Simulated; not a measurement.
# Sr2BeMgO6, PBE: a self-consistent calculation at fixed positions

Program: an electronic-structure code (development build), plane waves with its own PAW datasets. The cell is a known structure type with other elements put in, at an estimated volume, with no exact symmetry. It was generated, and needn't be a real material.

## Input

Lengths are in Å, energies in eV and positions fractional. Keys for the starting density, mixing and convergence are left out.

```yaml
crystal:
  lattice:
    - [-0.02053892, 5.39273118, -0.00153756]
    - [5.33795973, -0.02089543, -0.01954708]
    - [2.67078082, 2.68639737, -3.79321671]
  atoms:
    - { symbol: Sr, position: [0.23492, 0.744386, 0.498425] }
    - { symbol: Sr, position: [0.749277, 0.239938, 0.493279] }
    - { symbol: Be, position: [0.992591, 0.001081, 0.011465] }
    - { symbol: Mg, position: [0.51407, 0.51606, 0.976392] }
    - { symbol: O, position: [0.244433, 0.237045, 0.512849] }
    - { symbol: O, position: [0.744041, 0.757467, 0.498798] }
    - { symbol: O, position: [0.203888, 0.257435, 0.016972] }
    - { symbol: O, position: [0.780991, 0.733954, 0.993015] }
    - { symbol: O, position: [0.269903, 0.784991, 0.988909] }
    - { symbol: O, position: [0.7357, 0.206, 0.013221] }
kpoints:
  mp_grid: { grid: [4, 4, 5], shift: [0.0, 0.0, 0.0] }
magnetization:
  spin_polarized: false
scf:
  occupations: { method: fermi_dirac }
hamiltonian:
  pseudopotentials: { kind: paw }
  xc: pbe
basis:
  ecutwfc: 420
```

## Result

- Free energy: -12512.2205 eV per cell, -1251.2220 eV per atom (its zero depends on the PAW datasets)
- Energy extrapolated to zero smearing: -12512.0309 eV per cell
- Valence electrons: 68
- k-points at the start of the run: 42
- Spin: not polarised

Electrons near each atom are the smooth valence density's integral over a sphere (radii in Å: Sr 1.40, Be 1.31, Mg 1.40, O 0.95). The spheres may overlap, only waves up to 11 Å⁻¹ are summed, and the values aren't ionic charges.

| Atom | Electrons |
|---|---|
| Sr 1 | 8.13 |
| Sr 2 | 8.15 |
| Be 3 | 3.15 |
| Mg 4 | 10.73 |
| O 5 | 5.52 |
| O 6 | 5.62 |
| O 7 | 5.57 |
| O 8 | 5.57 |
| O 9 | 5.56 |
| O 10 | 5.57 |

Long-wave Fourier components of the smooth valence density, as its integral over the cell times exp(-iG·r), in electrons:

| h k l | d, Å | Re | Im |
|---|---|---|---|
| 1 0 1 | 4.392 | -5.68 | -0.55 |
| 1 0 0 | 4.390 | -5.20 | 0.98 |
| 0 1 1 | 4.376 | -7.60 | -0.47 |
| 0 1 0 | 4.347 | -4.49 | 0.92 |
| 1 -1 0 | 3.808 | 6.48 | 0.99 |
| 0 0 1 | 3.783 | 6.77 | 0.78 |
| 1 1 1 | 3.779 | 6.63 | -2.06 |
| 2 0 1 | 2.696 | 7.73 | 0.99 |
| 1 -1 -1 | 2.690 | 6.32 | -0.82 |
| 1 1 2 | 2.680 | 6.68 | 1.94 |
| 1 -1 1 | 2.678 | 6.86 | 1.79 |
| 0 2 1 | 2.669 | 7.75 | 0.00 |
| 1 1 0 | 2.667 | 6.37 | -1.45 |
| 2 -1 0 | 2.302 | -3.66 | 0.76 |

This state isn't known to be the ground state.
